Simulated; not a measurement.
# BrBi2HoO4, PBE: a self-consistent calculation at fixed positions

Program: an electronic-structure code (development build), plane waves with its own PAW datasets. The cell is a known structure type with other elements put in, then strained and with its atoms displaced. It was generated, and needn't be a real material.

## Input

Lengths are in Å, energies in eV and positions fractional. Keys for the starting density, mixing and convergence are left out.

```yaml
crystal:
  lattice:
    - [3.888212, 0.059858, -0.080873]
    - [0.059858, 3.940198, 0.014133]
    - [-0.190282, 0.033253, 8.922022]
  atoms:
    - { symbol: Br, position: [0.012116, 0.016488, 0.492409] }
    - { symbol: Bi, position: [0.475072, 0.476864, 0.727866] }
    - { symbol: Bi, position: [0.478359, 0.539404, 0.269984] }
    - { symbol: Ho, position: [0.031089, 0.051481, 0.990342] }
    - { symbol: O, position: [0.432726, 0.063632, 0.844198] }
    - { symbol: O, position: [0.961468, 0.484504, 0.862529] }
    - { symbol: O, position: [0.481108, 0.937525, 0.149833] }
    - { symbol: O, position: [0.948274, 0.495569, 0.156374] }
kpoints:
  mp_grid: { grid: [5, 5, 2], shift: [0.5, 0.0, 0.0] }
magnetization:
  spin_polarized: false
scf:
  occupations: { method: fermi_dirac }
  lower_state_search: "off"
hamiltonian:
  pseudopotentials: { kind: paw }
  xc: pbe
basis:
  ecutwfc: 420
```

## Result

- Free energy: -41165.2759 eV per cell, -5145.6595 eV per atom (its zero depends on the PAW datasets)
- Energy extrapolated to zero smearing: -41164.9187 eV per cell
- Valence electrons: 82
- k-points at the start of the run: 26
- Spin: not polarised

Electrons near each atom are the smooth valence density's integral over a sphere (radii in Å: Br 1.40, Bi 1.40, Ho 1.40, O 0.95). The spheres may overlap, only waves up to 11 Å⁻¹ are summed, and the values aren't ionic charges.

| Atom | Electrons |
|---|---|
| Br 1 | 6.08 |
| Bi 2 | 12.90 |
| Bi 3 | 13.05 |
| Ho 4 | 19.21 |
| O 5 | 5.82 |
| O 6 | 5.73 |
| O 7 | 5.79 |
| O 8 | 5.69 |

Long-wave Fourier components of the smooth valence density, as its integral over the cell times exp(-iG·r), in electrons:

| h k l | d, Å | Re | Im |
|---|---|---|---|
| 0 0 1 | 8.916 | 23.4 | 0.51 |
| 0 0 2 | 4.458 | -5.93 | 2.38 |
| 0 1 0 | 3.939 | -0.88 | -5.14 |
| 1 0 0 | 3.884 | 0.34 | -6.07 |
| 1 0 -1 | 3.617 | 11.9 | -2.81 |
| 0 1 1 | 3.614 | 19.5 | -3.83 |
| 0 1 -1 | 3.592 | 5.18 | -5.84 |
| 1 0 1 | 3.507 | 15.7 | -1.28 |
| 1 0 -2 | 2.992 | 29.8 | -3.30 |
| 0 0 3 | 2.972 | -0.39 | 3.16 |
| 0 1 2 | 2.964 | 33.1 | -3.40 |
| 0 1 -2 | 2.940 | 25.9 | -6.55 |
| 1 0 2 | 2.869 | 32.0 | 2.33 |
| 1 1 0 | 2.809 | 11.7 | -10.7 |

This state isn't known to be the ground state.
